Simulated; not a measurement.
# C4P4, PBEsol: a self-consistent calculation at fixed positions

Program: an electronic-structure code (development build), plane waves with its own PAW datasets. The cell is a known structure type with other elements put in, at an estimated volume. It was generated, and needn't be a real material.

## Input

Lengths are in Å, energies in eV and positions fractional. Keys for the starting density, mixing and convergence are left out.

```yaml
crystal:
  lattice:
    - [3.164443, 0.0, 0.0]
    - [-1.582222, 2.740491, 0.0]
    - [0.0, 0.0, 10.584176]
  atoms:
    - { symbol: C, position: [0.33333, 0.66667, 0.125] }
    - { symbol: C, position: [0.66666, 0.33333, 0.625] }
    - { symbol: C, position: [0.33333, 0.66667, 0.375] }
    - { symbol: C, position: [0.66667, 0.33334, 0.875] }
    - { symbol: P, position: [0.0, 0.0, 0.0] }
    - { symbol: P, position: [0.0, 0.0, 0.5] }
    - { symbol: P, position: [0.66667, 0.33333, 0.25] }
    - { symbol: P, position: [0.33334, 0.66667, 0.75] }
kpoints:
  mp_grid: { grid: [7, 7, 2], shift: [0.0, 0.0, 0.0] }
magnetization:
  spin_polarized: false
scf:
  occupations: { method: cold, width: 0.1691 }
  lower_state_search: "off"
hamiltonian:
  pseudopotentials: { kind: paw }
  xc: pbesol
basis:
  ecutwfc: 420
```

## Result

- Free energy: -3934.2868 eV per cell, -491.7859 eV per atom (its zero depends on the PAW datasets)
- Energy extrapolated to zero smearing: -3934.2799 eV per cell
- Valence electrons: 36
- k-points at the start of the run: 16
- Spin: not polarised

Electrons near each atom are the smooth valence density's integral over a sphere (radii in Å: C 1.06, P 1.39). The spheres may overlap, only waves up to 11 Å⁻¹ are summed, and the values aren't ionic charges.

| Atom | Electrons |
|---|---|
| C 1 | 3.51 |
| C 2 | 3.51 |
| C 3 | 3.51 |
| C 4 | 3.51 |
| P 5 | 4.46 |
| P 6 | 4.46 |
| P 7 | 4.44 |
| P 8 | 4.44 |

Long-wave Fourier components of the smooth valence density, as its integral over the cell times exp(-iG·r), in electrons:

| h k l | d, Å | Re | Im |
|---|---|---|---|
| 0 0 2 | 5.292 | 0.05 | 0.00 |
| 0 1 0 | 2.740 | -2.80 | 0.00 |
| 1 0 0 | 2.740 | -2.80 | 0.00 |
| 1 -1 0 | 2.740 | -2.80 | 0.00 |
| 1 -1 1 | 2.653 | 2.72 | 0.00 |
| 1 -1 -1 | 2.653 | -2.72 | 0.00 |
| 0 1 1 | 2.653 | 2.72 | 0.00 |
| 0 1 -1 | 2.653 | -2.72 | 0.00 |
| 1 0 1 | 2.653 | -2.72 | 0.00 |
| 1 0 -1 | 2.653 | 2.72 | 0.00 |
| 0 0 4 | 2.646 | -3.11 | 0.00 |
| 0 1 2 | 2.433 | 2.73 | 0.00 |
| 0 1 -2 | 2.433 | 2.73 | 0.00 |
| 1 0 2 | 2.433 | 2.73 | 0.00 |

This state isn't known to be the ground state.
